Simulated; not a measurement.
# InNSc3, PBE: a self-consistent calculation at fixed positions

Program: an electronic-structure code (development build), plane waves with its own PAW datasets. The cell is strained, with displaced atoms. It was generated, and needn't be a real material.

## Input

Lengths are in Å, energies in eV and positions fractional. Keys for the starting density, mixing and convergence are left out.

```yaml
crystal:
  lattice:
    - [4.434541, 0.034787, -0.046552]
    - [0.034787, 4.441975, 0.043496]
    - [-0.046552, 0.043496, 4.509161]
  atoms:
    - { symbol: In, position: [0.992059, 0.997947, 0.998113] }
    - { symbol: "N", position: [0.502172, 0.492803, 0.490484] }
    - { symbol: Sc, position: [0.50501, 0.498523, 0.991794] }
    - { symbol: Sc, position: [0.000953, 0.503788, 0.493545] }
    - { symbol: Sc, position: [0.497289, 0.998653, 0.506247] }
kpoints:
  mp_grid: { grid: [4, 4, 4], shift: [0.0, 0.5, 0.5] }
magnetization:
  spin_polarized: false
scf:
  occupations: { method: fermi_dirac, width: 0.0273 }
  lower_state_search: "off"
hamiltonian:
  pseudopotentials: { kind: paw }
  xc: pbe
basis:
  ecutwfc: 420
```

## Result

- Free energy: -12394.8356 eV per cell, -2478.9671 eV per atom (its zero depends on the PAW datasets)
- Energy extrapolated to zero smearing: -12394.8338 eV per cell
- Valence electrons: 51
- k-points at the start of the run: 32
- Spin: not polarised

Electrons near each atom are the smooth valence density's integral over a sphere (radii in Å: In 1.40, N 1.02, Sc 1.40). The spheres may overlap, only waves up to 11 Å⁻¹ are summed, and the values aren't ionic charges.

| Atom | Electrons |
|---|---|
| In 1 | 11.66 |
| N 2 | 4.91 |
| Sc 3 | 9.68 |
| Sc 4 | 9.72 |
| Sc 5 | 9.71 |

Long-wave Fourier components of the smooth valence density, as its integral over the cell times exp(-iG·r), in electrons:

| h k l | d, Å | Re | Im |
|---|---|---|---|
| 0 0 1 | 4.508 | -2.55 | 0.29 |
| 0 1 0 | 4.441 | -2.54 | 0.13 |
| 1 0 0 | 4.433 | -2.53 | 0.63 |
| 0 1 1 | 3.195 | 4.99 | 0.49 |
| 1 0 -1 | 3.195 | 5.01 | 1.27 |
| 1 1 0 | 3.163 | 4.94 | 0.50 |
| 0 1 -1 | 3.133 | 4.90 | -0.50 |
| 1 0 1 | 3.128 | 4.89 | 0.15 |
| 1 -1 0 | 3.113 | 4.86 | -0.36 |
| 1 -1 -1 | 2.596 | 20.1 | 0.16 |
| 1 1 -1 | 2.590 | 20.0 | -0.02 |
| 1 1 1 | 2.588 | 20.0 | 0.35 |
| 1 -1 1 | 2.528 | 19.5 | 0.52 |
| 0 0 2 | 2.254 | 22.3 | 0.94 |

This state isn't known to be the ground state.
